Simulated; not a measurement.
# P9Lu2, r2SCAN: a self-consistent calculation at fixed positions

Program: an electronic-structure code (development build), plane waves with its own PAW datasets. The cell is a crystal's, with a point defect. It was generated, and needn't be a real material.

## Input

Lengths are in Å, energies in eV and positions fractional. Keys for the starting density, mixing and convergence are left out.

```yaml
crystal:
  lattice:
    - [4.661532, -0.021348, 0.029535]
    - [-0.04092, 9.090246, 0.086253]
    - [-1.074946, 0.052924, 5.195326]
  atoms:
    - { symbol: P, position: [0.257492, 0.23442, 0.898531] }
    - { symbol: P, position: [0.726779, 0.749978, 0.104167] }
    - { symbol: P, position: [0.406281, 0.593175, 0.051735] }
    - { symbol: P, position: [0.577731, 0.088209, 0.919834] }
    - { symbol: P, position: [0.633139, 0.418563, 0.936641] }
    - { symbol: P, position: [0.26548, 0.529714, 0.395605] }
    - { symbol: P, position: [0.723713, 0.034154, 0.62985] }
    - { symbol: P, position: [0.687236, 0.479511, 0.590382] }
    - { symbol: P, position: [0.273318, 0.974523, 0.410117] }
    - { symbol: Lu, position: [0.024595, 0.257653, 0.38368] }
    - { symbol: Lu, position: [0.96394, 0.76161, 0.64478] }
kpoints:
  mp_grid: { grid: [4, 2, 4], shift: [0.5, 0.5, 0.0] }
magnetization:
  spin_polarized: false
scf:
  occupations: { method: fermi_dirac, width: 0.032 }
  lower_state_search: "off"
hamiltonian:
  pseudopotentials: { kind: paw }
  xc: r2scan
basis:
  ecutwfc: 500
```

## Result

- Free energy: -36321.6760 eV per cell, -3301.9705 eV per atom (its zero depends on the PAW datasets)
- Energy extrapolated to zero smearing: -36321.6718 eV per cell
- Valence electrons: 95
- k-points at the start of the run: 16
- Spin: not polarised

Electrons near each atom are the smooth valence density's integral over a sphere (radii in Å: P 1.39, Lu 1.40). The spheres may overlap, only waves up to 11 Å⁻¹ are summed, and the values aren't ionic charges.

| Atom | Electrons |
|---|---|
| P 1 | 4.88 |
| P 2 | 4.64 |
| P 3 | 5.25 |
| P 4 | 5.20 |
| P 5 | 5.13 |
| P 6 | 4.99 |
| P 7 | 5.13 |
| P 8 | 5.18 |
| P 9 | 4.40 |
| Lu 10 | 22.84 |
| Lu 11 | 22.79 |

Long-wave Fourier components of the smooth valence density, as its integral over the cell times exp(-iG·r), in electrons:

| h k l | d, Å | Re | Im |
|---|---|---|---|
| 0 1 0 | 9.089 | -2.81 | -2.05 |
| 0 0 1 | 5.201 | -25.1 | 4.87 |
| 1 0 0 | 4.571 | 29.9 | 3.31 |
| 0 1 1 | 4.551 | -25.0 | 5.22 |
| 0 2 0 | 4.544 | -30.9 | 0.59 |
| 0 1 -1 | 4.478 | 20.5 | -2.46 |
| 1 -1 0 | 4.092 | 11.1 | 0.54 |
| 1 1 0 | 4.075 | -6.37 | 1.39 |
| 1 0 -1 | 3.826 | -19.9 | 0.91 |
| 1 -1 -1 | 3.549 | -29.4 | -4.55 |
| 1 1 -1 | 3.504 | 30.3 | 3.24 |
| 0 2 1 | 3.454 | 16.4 | -6.35 |
| 0 2 -1 | 3.391 | 18.0 | -3.88 |
| 1 -2 0 | 3.231 | -36.2 | -6.71 |

This state isn't known to be the ground state.
